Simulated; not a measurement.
# Be3CsIn, r2SCAN: a self-consistent calculation at fixed positions

Program: an electronic-structure code (development build), plane waves with its own PAW datasets. The cell is a known structure type with other elements put in, then strained and with its atoms displaced. It was generated, and needn't be a real material.

## Input

Lengths are in Å, energies in eV and positions fractional. Keys for the starting density, mixing and convergence are left out.

```yaml
crystal:
  lattice:
    - [3.286565, 1.90205, 2.76893]
    - [-3.293912, 1.892468, 2.784149]
    - [-0.011972, -3.801582, 2.781353]
  atoms:
    - { symbol: Be, position: [0.515078, 0.99637, 0.5083] }
    - { symbol: Be, position: [0.500517, 0.504167, 0.003503] }
    - { symbol: Be, position: [0.978312, 0.50851, 0.497918] }
    - { symbol: Cs, position: [0.017164, 0.007798, 0.031548] }
    - { symbol: In, position: [0.531507, 0.519735, 0.530658] }
kpoints:
  mp_grid: { grid: [4, 4, 4], shift: [0.5, 0.0, 0.5] }
magnetization:
  spin_polarized: false
scf:
  occupations: { method: methfessel_paxton, width: 0.0348 }
  lower_state_search: "off"
hamiltonian:
  pseudopotentials: { kind: paw }
  xc: r2scan
basis:
  ecutwfc: 500
```

## Result

- Free energy: -11571.5219 eV per cell, -2314.3044 eV per atom (its zero depends on the PAW datasets)
- Energy extrapolated to zero smearing: -11571.5219 eV per cell
- Valence electrons: 28
- k-points at the start of the run: 32
- Spin: not polarised

Electrons near each atom are the smooth valence density's integral over a sphere (radii in Å: Be 1.31, Cs 1.40, In 1.40). The spheres may overlap, only waves up to 11 Å⁻¹ are summed, and the values aren't ionic charges.

| Atom | Electrons |
|---|---|
| Be 1 | 1.58 |
| Be 2 | 1.59 |
| Be 3 | 1.68 |
| Cs 4 | 6.76 |
| In 5 | 12.01 |

Long-wave Fourier components of the smooth valence density, as its integral over the cell times exp(-iG·r), in electrons:

| h k l | d, Å | Re | Im |
|---|---|---|---|
| 0 0 1 | 4.708 | -5.75 | 0.88 |
| 0 1 0 | 4.707 | -5.75 | 1.12 |
| 1 0 0 | 4.698 | -5.66 | 1.69 |
| 0 1 1 | 3.373 | 10.9 | -3.51 |
| 1 1 0 | 3.361 | 10.9 | -3.27 |
| 1 0 1 | 3.357 | 10.5 | -4.48 |
| 1 0 -1 | 3.294 | 11.1 | 0.14 |
| 1 -1 0 | 3.290 | 11.1 | -0.86 |
| 0 1 -1 | 3.286 | 11.1 | 0.99 |
| 1 1 1 | 2.778 | -2.76 | 2.68 |
| 1 -1 -1 | 2.703 | -3.58 | -0.46 |
| 1 1 -1 | 2.695 | -3.55 | 1.00 |
| 1 -1 1 | 2.691 | -3.44 | 1.29 |
| 0 0 2 | 2.354 | 7.15 | -2.75 |

This state isn't known to be the ground state.
